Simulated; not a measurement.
# Ge2In4S8, a composed functional: a self-consistent calculation at fixed positions

Program: an electronic-structure code (development build), plane waves with its own PAW datasets. The cell is a known structure type with other elements put in, then strained and with its atoms displaced. It was generated, and needn't be a real material.

## Input

Lengths are in Å, energies in eV and positions fractional. Keys for the starting density, mixing and convergence are left out.

```yaml
crystal:
  lattice:
    - [0.263726, 5.508136, 5.391956]
    - [5.593975, 0.16378, 5.491902]
    - [5.587451, 5.601558, 0.170304]
  atoms:
    - { symbol: Ge, position: [0.969747, 0.035616, 0.993544] }
    - { symbol: Ge, position: [0.276065, 0.242802, 0.231253] }
    - { symbol: In, position: [0.603228, 0.634224, 0.622108] }
    - { symbol: In, position: [0.147338, 0.607042, 0.609929] }
    - { symbol: In, position: [0.646766, 0.617459, 0.117077] }
    - { symbol: In, position: [0.635484, 0.113325, 0.63895] }
    - { symbol: S, position: [0.399874, 0.413139, 0.368226] }
    - { symbol: S, position: [0.36914, 0.829876, 0.911328] }
    - { symbol: S, position: [0.396943, 0.361201, 0.856619] }
    - { symbol: S, position: [0.886538, 0.383913, 0.885982] }
    - { symbol: S, position: [0.849105, 0.403435, 0.383906] }
    - { symbol: S, position: [0.861297, 0.836473, 0.869697] }
    - { symbol: S, position: [0.377182, 0.867303, 0.384823] }
    - { symbol: S, position: [0.883826, 0.873065, 0.406626] }
kpoints:
  mp_grid: { grid: [3, 3, 3], shift: [0.0, 0.5, 0.0] }
magnetization:
  spin_polarized: false
scf:
  occupations: { method: gaussian, width: 0.2445 }
  lower_state_search: "off"
hamiltonian:
  pseudopotentials: { kind: paw }
  xc:
    exchange: { pbe: { weight: 1.0, kappa: 0.762, mu: 0.2326 } }
    correlation: pbe
total_charge: -2
basis:
  ecutwfc: 420
```

## Result

- Free energy: -38252.4657 eV per cell, -2732.3190 eV per atom (its zero depends on the PAW datasets)
- Energy extrapolated to zero smearing: -38252.3997 eV per cell
- Valence electrons: 130
- k-points at the start of the run: 14
- Spin: not polarised

Electrons near each atom are the smooth valence density's integral over a sphere (radii in Å: Ge 1.40, In 1.40, S 1.32). The spheres may overlap, only waves up to 11 Å⁻¹ are summed, and the values aren't ionic charges.

| Atom | Electrons |
|---|---|
| Ge 1 | 12.90 |
| Ge 2 | 12.86 |
| In 3 | 11.53 |
| In 4 | 11.62 |
| In 5 | 11.71 |
| In 6 | 11.50 |
| S 7 | 5.49 |
| S 8 | 5.36 |
| S 9 | 5.48 |
| S 10 | 5.53 |
| S 11 | 5.41 |
| S 12 | 5.51 |
| S 13 | 5.46 |
| S 14 | 5.38 |

Long-wave Fourier components of the smooth valence density, as its integral over the cell times exp(-iG·r), in electrons:

| h k l | d, Å | Re | Im |
|---|---|---|---|
| 1 1 1 | 6.497 | -8.17 | -5.44 |
| 0 1 0 | 6.246 | -6.57 | 3.56 |
| 0 0 1 | 6.229 | -1.96 | 4.29 |
| 1 0 0 | 6.092 | -7.25 | 6.38 |
| 1 0 1 | 5.468 | 0.42 | 3.65 |
| 0 1 1 | 5.449 | 0.75 | -4.13 |
| 1 1 0 | 5.351 | 1.89 | 0.81 |
| 1 1 2 | 3.953 | 22.4 | -1.08 |
| 1 2 1 | 3.916 | 22.3 | 0.54 |
| 2 1 1 | 3.846 | 21.8 | -7.05 |
| 0 1 -1 | 3.803 | 20.7 | -5.55 |
| 1 -1 0 | 3.773 | 20.6 | 4.32 |
| 1 0 -1 | 3.727 | 21.5 | 1.91 |
| 1 2 2 | 3.375 | 21.9 | -24.1 |

This state isn't known to be the ground state.
